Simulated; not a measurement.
# O3Y2Cu, PBE with spin-orbit coupling: a self-consistent calculation at fixed positions

Program: an electronic-structure code (development build), plane waves with its own PAW datasets. The cell is a known structure type with other elements put in, then strained and with its atoms displaced. It was generated, and needn't be a real material.

## Input

Lengths are in Å, energies in eV and positions fractional. Keys for the starting density, mixing and convergence are left out.

```yaml
crystal:
  lattice:
    - [0.053526, -0.02577, 3.422932]
    - [-0.037528, -3.910736, 0.028805]
    - [6.306695, 2.029186, -1.628722]
  atoms:
    - { symbol: O, position: [0.991524, 0.013871, 0.001021] }
    - { symbol: "Y", position: [0.351629, 0.849223, 0.702764] }
    - { symbol: "Y", position: [0.658859, 0.157907, 0.297305] }
    - { symbol: Cu, position: [0.996326, 0.515162, 0.004122], spin: 1, spin_axis: [0.92441, 0.29743, -0.23873] }
    - { symbol: O, position: [0.156662, 0.65466, 0.304818] }
    - { symbol: O, position: [0.86254, 0.348726, 0.694749] }
kpoints:
  mp_grid: { grid: [5, 5, 3], shift: [0.0, 0.5, 0.0] }
magnetization:
  noncollinear: true
  spin_orbit: true
scf:
  occupations: { method: fermi_dirac }
hamiltonian:
  pseudopotentials: { kind: paw_fr }
  xc: pbe
basis:
  ecutwfc: 420
```

## Result

- Free energy: -16031.8567 eV per cell, -2671.9761 eV per atom (its zero depends on the PAW datasets)
- Energy extrapolated to zero smearing: -16031.8187 eV per cell
- Valence electrons: 59
- k-points at the start of the run: 75
- Spin: spinor wavefunctions, with every site's spin moment under 0.01 μB

Electrons near each atom are the smooth valence density's integral over a sphere (radii in Å: O 0.95, Y 1.40, Cu 1.40). The spheres may overlap, only waves up to 11 Å⁻¹ are summed, and the values aren't ionic charges.

| Atom | Electrons |
|---|---|
| O 1 | 5.68 |
| Y 2 | 8.81 |
| Y 3 | 8.82 |
| Cu 4 | 19.33 |
| O 5 | 5.63 |
| O 6 | 5.62 |

Long-wave Fourier components of the smooth valence density, as its integral over the cell times exp(-iG·r), in electrons:

| h k l | d, Å | Re | Im |
|---|---|---|---|
| 0 0 1 | 6.311 | 14.4 | -0.50 |
| 0 1 -1 | 3.756 | -8.48 | 0.59 |
| 0 1 0 | 3.714 | -9.17 | 0.97 |
| 1 0 0 | 3.329 | 19.0 | 0.49 |
| 1 0 -1 | 3.276 | 17.8 | 0.94 |
| 0 0 2 | 3.156 | 3.22 | -0.85 |
| 0 1 -2 | 2.893 | -10.8 | 0.40 |
| 0 1 1 | 2.837 | -10.8 | 1.45 |
| 1 0 1 | 2.696 | 18.8 | 0.35 |
| 1 0 -2 | 2.615 | 17.9 | 1.52 |
| 1 1 -1 | 2.595 | -26.2 | 1.58 |
| 1 -1 0 | 2.555 | -25.8 | -0.54 |
| 1 1 0 | 2.409 | -3.99 | 0.49 |
| 1 -1 1 | 2.399 | -4.57 | -0.82 |

This state isn't known to be the ground state.
